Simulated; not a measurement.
# B4Ir2, PBE: a self-consistent calculation at fixed positions

Program: an electronic-structure code (development build), plane waves with its own PAW datasets. The cell is a known structure type with other elements put in, then strained and with its atoms displaced. It was generated, and needn't be a real material.

## Input

Lengths are in Å, energies in eV and positions fractional. Keys for the starting density, mixing and convergence are left out.

```yaml
crystal:
  lattice:
    - [4.664733, 0.043007, -0.084591]
    - [0.026526, 2.876806, 0.027034]
    - [-0.073665, 0.038169, 4.026128]
  atoms:
    - { symbol: B, position: [0.060654, 0.286587, 0.604112] }
    - { symbol: B, position: [0.440563, 0.255061, 0.629456] }
    - { symbol: B, position: [0.568449, 0.744535, 0.393925] }
    - { symbol: B, position: [0.957778, 0.737049, 0.365425] }
    - { symbol: Ir, position: [0.219452, 0.216386, 0.182941] }
    - { symbol: Ir, position: [0.717777, 0.718334, 0.865064] }
kpoints:
  mp_grid: { grid: [4, 6, 5], shift: [0.5, 0.0, 0.0] }
magnetization:
  spin_polarized: false
scf:
  occupations: { method: fermi_dirac }
  lower_state_search: "off"
hamiltonian:
  pseudopotentials: { kind: paw }
  xc: pbe
basis:
  ecutwfc: 420
```

## Result

- Free energy: -24492.8721 eV per cell, -4082.1454 eV per atom (its zero depends on the PAW datasets)
- Energy extrapolated to zero smearing: -24492.8300 eV per cell
- Valence electrons: 46
- k-points at the start of the run: 60
- Spin: not polarised

Electrons near each atom are the smooth valence density's integral over a sphere (radii in Å: B 1.15, Ir 1.40). The spheres may overlap, only waves up to 11 Å⁻¹ are summed, and the values aren't ionic charges.

| Atom | Electrons |
|---|---|
| B 1 | 3.68 |
| B 2 | 3.63 |
| B 3 | 3.50 |
| B 4 | 3.75 |
| Ir 5 | 16.82 |
| Ir 6 | 16.54 |

Long-wave Fourier components of the smooth valence density, as its integral over the cell times exp(-iG·r), in electrons:

| h k l | d, Å | Re | Im |
|---|---|---|---|
| 1 0 0 | 4.662 | -0.02 | -0.16 |
| 0 0 1 | 4.024 | 7.54 | -2.09 |
| 1 0 -1 | 3.103 | 14.7 | 6.44 |
| 1 0 1 | 2.992 | -15.4 | -1.12 |
| 0 1 0 | 2.876 | -0.41 | 0.07 |
| 1 1 0 | 2.469 | -16.2 | -6.05 |
| 1 -1 0 | 2.427 | 16.6 | -0.17 |
| 0 1 1 | 2.361 | -9.90 | -0.72 |
| 2 0 0 | 2.331 | -11.0 | -5.97 |
| 0 1 -1 | 2.319 | 9.57 | 4.46 |
| 1 -1 -1 | 2.112 | 6.25 | 0.90 |
| 1 1 -1 | 2.107 | -4.73 | -3.38 |
| 1 1 1 | 2.102 | -5.59 | -1.65 |
| 2 0 -1 | 2.050 | -6.67 | -3.12 |

This state isn't known to be the ground state.
